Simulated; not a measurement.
# Pt8Si4, LDA: a self-consistent calculation at fixed positions

Program: an electronic-structure code (development build), plane waves with its own PAW datasets. The cell is a slab in vacuum. It was generated, and needn't be a real material.

## Input

Lengths are in Å, energies in eV and positions fractional. Keys for the starting density, mixing and convergence are left out.

```yaml
crystal:
  lattice:
    - [3.963147, 0.0, 0.0]
    - [1.968483, 3.535291, 0.0]
    - [0.0, 0.0, 29.37755678]
  atoms:
    - { symbol: Pt, position: [0.049674, 0.007231, 0.3476896] }
    - { symbol: Pt, position: [0.750206, 0.632923, 0.45863839] }
    - { symbol: Pt, position: [0.442154, 0.23269, 0.57220349] }
    - { symbol: Pt, position: [0.144516, 0.849421, 0.68333963] }
    - { symbol: Pt, position: [0.708225, 0.70315, 0.28933652] }
    - { symbol: Pt, position: [0.414426, 0.313472, 0.40114372] }
    - { symbol: Pt, position: [0.090273, 0.934648, 0.51524627] }
    - { symbol: Pt, position: [0.783117, 0.558803, 0.6270796] }
    - { symbol: Si, position: [0.750055, 0.667698, 0.37258077] }
    - { symbol: Si, position: [0.427151, 0.278828, 0.48735288] }
    - { symbol: Si, position: [0.11926, 0.890198, 0.60024318] }
    - { symbol: Si, position: [0.808462, 0.513444, 0.71066348] }
kpoints:
  mp_grid: { grid: [5, 5, 1], shift: [0.5, 0.0, 0.0] }
magnetization:
  spin_polarized: false
scf:
  occupations: { method: cold, width: 0.0387 }
  lower_state_search: "off"
hamiltonian:
  pseudopotentials: { kind: paw }
  xc: lda
efield:
  axis: 3
  dipole_correction: true
basis:
  ecutwfc: 420
```

## Result

- Free energy: -100398.1172 eV per cell, -8366.5098 eV per atom (its zero depends on the PAW datasets)
- Energy extrapolated to zero smearing: -100398.1167 eV per cell
- Valence electrons: 160
- k-points at the start of the run: 13
- Spin: not polarised

Electrons near each atom are the smooth valence density's integral over a sphere (radii in Å: Pt 1.40, Si 1.40). The spheres may overlap, only waves up to 11 Å⁻¹ are summed, and the values aren't ionic charges.

| Atom | Electrons |
|---|---|
| Pt 1 | 17.12 |
| Pt 2 | 17.18 |
| Pt 3 | 17.22 |
| Pt 4 | 17.13 |
| Pt 5 | 16.72 |
| Pt 6 | 17.21 |
| Pt 7 | 17.21 |
| Pt 8 | 17.25 |
| Si 9 | 4.17 |
| Si 10 | 4.07 |
| Si 11 | 4.18 |
| Si 12 | 3.37 |

Long-wave Fourier components of the smooth valence density, as the integral over the cell of the density times exp(-iG·r), in electrons:

| h k l | d, Å | Re | Im |
|---|---|---|---|
| 0 0 1 | 29.378 | -111 | -5.27 |
| 0 0 2 | 14.689 | 16.8 | 1.43 |
| 0 0 3 | 9.793 | 32.3 | 5.07 |
| 0 0 4 | 7.344 | -16.2 | -3.25 |
| 0 0 5 | 5.875 | -12.2 | -3.56 |
| 0 0 6 | 4.896 | 11.5 | 3.47 |
| 0 0 7 | 4.197 | 3.98 | 3.03 |
| 0 0 8 | 3.672 | -4.73 | -3.06 |
| 0 1 0 | 3.535 | 2.82 | 17.1 |
| 0 1 1 | 3.510 | -2.11 | -5.30 |
| 0 1 -1 | 3.510 | -0.87 | -1.65 |
| 1 0 0 | 3.463 | 7.17 | 6.48 |
| 1 1 0 | 3.452 | 1.57 | -8.17 |
| 1 0 1 | 3.439 | 9.00 | 4.12 |

This state isn't known to be the ground state.
